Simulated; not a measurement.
# YSrRh2O5, a composed functional: a self-consistent calculation at fixed positions

Program: an electronic-structure code (development build), plane waves with its own PAW datasets. The cell is a known structure type with other elements put in, at an estimated volume. It was generated, and needn't be a real material.

## Input

Lengths are in Å, energies in eV and positions fractional. Keys for the starting density, mixing and convergence are left out.

```yaml
crystal:
  lattice:
    - [3.9545, 0.0, 0.0]
    - [0.0, 3.934533, 0.0]
    - [0.0, 0.0, 7.605974]
  atoms:
    - { symbol: "Y", position: [0.0, 0.0, 0.5] }
    - { symbol: Sr, position: [0.0, 0.0, 0.0] }
    - { symbol: Rh, position: [0.5, 0.5, 0.26399] }
    - { symbol: Rh, position: [0.5, 0.5, 0.73601] }
    - { symbol: O, position: [0.5, 0.5, 0.0] }
    - { symbol: O, position: [0.5, 0.0, 0.3137] }
    - { symbol: O, position: [0.5, 0.0, 0.6863] }
    - { symbol: O, position: [0.0, 0.5, 0.3127] }
    - { symbol: O, position: [0.0, 0.5, 0.6873] }
kpoints:
  mp_grid: { grid: [5, 5, 3], shift: [0.5, 0.0, 0.0] }
magnetization:
  spin_polarized: false
scf:
  occupations: { method: gaussian, width: 0.0268 }
  lower_state_search: "off"
hamiltonian:
  pseudopotentials: { kind: paw }
  xc:
    exchange: { pbe: { weight: 1.0, kappa: 0.634, mu: 0.2735 } }
    correlation: lda
basis:
  ecutwfc: 420
```

## Result

- Free energy: -23400.2473 eV per cell, -2600.0275 eV per atom (its zero depends on the PAW datasets)
- Energy extrapolated to zero smearing: -23400.2461 eV per cell
- Valence electrons: 85
- k-points at the start of the run: 18
- Spin: not polarised

Electrons near each atom are the smooth valence density's integral over a sphere (radii in Å: Y 1.40, Sr 1.40, Rh 1.40, O 0.95). The spheres may overlap, only waves up to 11 Å⁻¹ are summed, and the values aren't ionic charges.

| Atom | Electrons |
|---|---|
| Y 1 | 8.84 |
| Sr 2 | 7.96 |
| Rh 3 | 16.72 |
| Rh 4 | 16.72 |
| O 5 | 5.70 |
| O 6 | 5.76 |
| O 7 | 5.76 |
| O 8 | 5.75 |
| O 9 | 5.75 |

Long-wave Fourier components of the smooth valence density, as its integral over the cell times exp(-iG·r), in electrons:

| h k l | d, Å | Re | Im |
|---|---|---|---|
| 0 0 1 | 7.606 | -6.87 | 0.00 |
| 1 0 0 | 3.954 | -17.9 | 0.00 |
| 0 1 0 | 3.934 | -17.8 | 0.00 |
| 0 0 2 | 3.803 | -21.2 | 0.00 |
| 1 0 1 | 3.509 | -3.54 | 0.00 |
| 1 0 -1 | 3.509 | -3.54 | 0.00 |
| 0 1 1 | 3.495 | -3.64 | 0.00 |
| 0 1 -1 | 3.495 | -3.64 | 0.00 |
| 1 1 0 | 2.789 | 16.1 | 0.00 |
| 1 -1 0 | 2.789 | 16.1 | 0.00 |
| 1 0 2 | 2.741 | 23.9 | 0.00 |
| 1 0 -2 | 2.741 | 23.9 | 0.00 |
| 0 1 2 | 2.734 | 24.0 | 0.00 |
| 0 1 -2 | 2.734 | 24.0 | 0.00 |

This state isn't known to be the ground state.
